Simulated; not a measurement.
# Hg2Cu4S8Na2, PBE: a self-consistent calculation at fixed positions

Program: an electronic-structure code (development build), plane waves with its own PAW datasets. The cell is a known structure type with other elements put in, at an estimated volume. It was generated, and needn't be a real material.

## Input

Lengths are in Å, energies in eV and positions fractional. Keys for the starting density, mixing and convergence are left out.

```yaml
crystal:
  lattice:
    - [-7.471786, 0.0, 0.0]
    - [0.0, 0.0, 5.571051]
    - [0.0, 9.237836, 2.785526]
  atoms:
    - { symbol: Hg, position: [0.75, 0.8638, 0.7756] }
    - { symbol: Hg, position: [0.25, 0.6394, 0.2244] }
    - { symbol: Cu, position: [0.75, 0.3578, 0.7884] }
    - { symbol: Cu, position: [0.25, 0.1462, 0.2116] }
    - { symbol: Cu, position: [0.5, 0.728, 0.0] }
    - { symbol: Cu, position: [0.0, 0.728, 0.0] }
    - { symbol: S, position: [0.75, 0.9936, 0.986] }
    - { symbol: S, position: [0.25, 0.9796, 0.014] }
    - { symbol: S, position: [0.4995, 0.616, 0.7842] }
    - { symbol: S, position: [0.5005, 0.4002, 0.2158] }
    - { symbol: S, position: [0.0005, 0.616, 0.7842] }
    - { symbol: S, position: [0.9995, 0.4002, 0.2158] }
    - { symbol: S, position: [0.75, 0.215, 0.5802] }
    - { symbol: S, position: [0.25, 0.7952, 0.4198] }
    - { symbol: Na, position: [0.75, 0.8259, 0.3614] }
    - { symbol: Na, position: [0.25, 0.1873, 0.6386] }
kpoints:
  mp_grid: { grid: [3, 4, 2], shift: [0.0, 0.0, 0.5] }
magnetization:
  spin_polarized: false
scf:
  occupations: { method: methfessel_paxton, width: 0.0368 }
  lower_state_search: "off"
hamiltonian:
  pseudopotentials: { kind: paw }
  xc: pbe
basis:
  ecutwfc: 420
```

## Result

- Free energy: -64315.1554 eV per cell, -4019.6972 eV per atom (its zero depends on the PAW datasets)
- Energy extrapolated to zero smearing: -64315.1551 eV per cell
- Valence electrons: 182
- k-points at the start of the run: 8
- Spin: not polarised

Electrons near each atom are the smooth valence density's integral over a sphere (radii in Å: Hg 1.40, Cu 1.40, S 1.32, Na 1.40). The spheres may overlap, only waves up to 11 Å⁻¹ are summed, and the values aren't ionic charges.

| Atom | Electrons |
|---|---|
| Hg 1 | 19.13 |
| Hg 2 | 19.13 |
| Cu 3 | 18.65 |
| Cu 4 | 18.65 |
| Cu 5 | 18.66 |
| Cu 6 | 18.66 |
| S 7 | 5.40 |
| S 8 | 5.40 |
| S 9 | 5.34 |
| S 10 | 5.34 |
| S 11 | 5.34 |
| S 12 | 5.34 |
| S 13 | 5.31 |
| S 14 | 5.31 |
| Na 15 | 8.05 |
| Na 16 | 8.05 |

Long-wave Fourier components of the smooth valence density, as its integral over the cell times exp(-iG·r), in electrons:

| h k l | d, Å | Re | Im |
|---|---|---|---|
| 0 0 1 | 9.238 | 46.5 | 0.00 |
| 1 0 1 | 5.809 | -61.5 | 0.00 |
| 1 0 -1 | 5.809 | 61.5 | 0.00 |
| 0 1 0 | 5.334 | -1.27 | 33.8 |
| 0 1 1 | 5.334 | -1.27 | 33.8 |
| 0 0 2 | 4.619 | -31.5 | 0.00 |
| 1 1 0 | 4.341 | -5.02 | 0.23 |
| 1 1 1 | 4.341 | 5.02 | -0.23 |
| 1 -1 0 | 4.341 | 5.02 | 0.23 |
| 1 -1 -1 | 4.341 | -5.02 | -0.23 |
| 0 1 2 | 4.131 | -9.30 | 30.7 |
| 0 1 -1 | 4.131 | -9.29 | 30.7 |
| 1 0 2 | 3.929 | -33.3 | 0.00 |
| 1 0 -2 | 3.929 | 33.3 | 0.00 |

This state isn't known to be the ground state.
